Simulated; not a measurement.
# Pb2I4, a composed functional: a self-consistent calculation at fixed positions

Program: an electronic-structure code (development build), plane waves with its own PAW datasets. The cell matches entry 9009143 of the Crystallography Open Database, at 0.999 times its volume per atom.

## Input

Lengths are in Å, energies in eV and positions fractional. Keys for the starting density, mixing and convergence are left out.

```yaml
crystal:
  lattice:
    - [4.555773, 0.0, 0.0]
    - [-2.277887, 3.945418, 0.0]
    - [-2.277887, 1.315136, 13.954242]
  atoms:
    - { symbol: Pb, position: [0.0, 0.0, 0.0] }
    - { symbol: Pb, position: [0.5, 0.5, 0.5] }
    - { symbol: I, position: [0.123, 0.877, 0.369] }
    - { symbol: I, position: [0.877, 0.123, 0.631] }
    - { symbol: I, position: [0.289, 0.711, 0.867] }
    - { symbol: I, position: [0.711, 0.289, 0.133] }
kpoints:
  mp_grid: { grid: [3, 3, 1], shift: [0, 0, 0] }
magnetization:
  spin_polarized: false
scf:
  occupations: { method: fermi_dirac }
hamiltonian:
  pseudopotentials: { kind: paw }
  xc:
    exchange: pbe
    correlation: pbe
    exx: { coeff: 0.111, omega: 0.302 }
basis:
  ecutwfc: 420
```

## Result

The hybrid ran on the mesh above. Its free energy and density were then corrected to a 5×5×2 mesh, by adding the change that a PBE run showed between the two meshes.

- Free energy: -53879.8367 eV per cell, -8979.9728 eV per atom (its zero depends on the PAW datasets)
- Valence electrons: 96
- k-points at the start of the run: 4
- Spin: not polarised

Electrons near each atom are the smooth valence density's integral over a sphere (radii in Å: Pb 1.40, I 1.40). The spheres may overlap, only waves up to 11 Å⁻¹ are summed, and the values aren't ionic charges.

| Atom | Electrons |
|---|---|
| Pb 1 | 11.83 |
| Pb 2 | 11.83 |
| I 3 | 15.09 |
| I 4 | 15.09 |
| I 5 | 15.09 |
| I 6 | 15.09 |

Long-wave Fourier components of the smooth valence density, as its integral over the cell times exp(-iG·r), in electrons:

| h k l | d, Å | Re | Im |
|---|---|---|---|
| 0 0 1 | 13.954 | -0.31 | 0.00 |
| 0 0 2 | 6.977 | 18.7 | 0.00 |
| 0 0 3 | 4.651 | -0.62 | 0.00 |
| 0 1 0 | 3.928 | 11.6 | 0.00 |
| 1 0 0 | 3.928 | 11.6 | 0.00 |
| 1 -1 -1 | 3.928 | 11.6 | 0.00 |
| 0 1 1 | 3.877 | -2.50 | 0.00 |
| 1 -1 0 | 3.877 | -2.50 | 0.00 |
| 1 0 -1 | 3.877 | -2.50 | 0.00 |
| 0 1 -1 | 3.692 | 7.31 | 0.00 |
| 1 0 1 | 3.692 | 7.31 | 0.00 |
| 1 -1 -2 | 3.692 | 7.31 | 0.00 |
| 0 1 2 | 3.569 | -39.1 | 0.00 |
| 1 0 -2 | 3.569 | -39.1 | 0.00 |

This state isn't known to be the ground state.
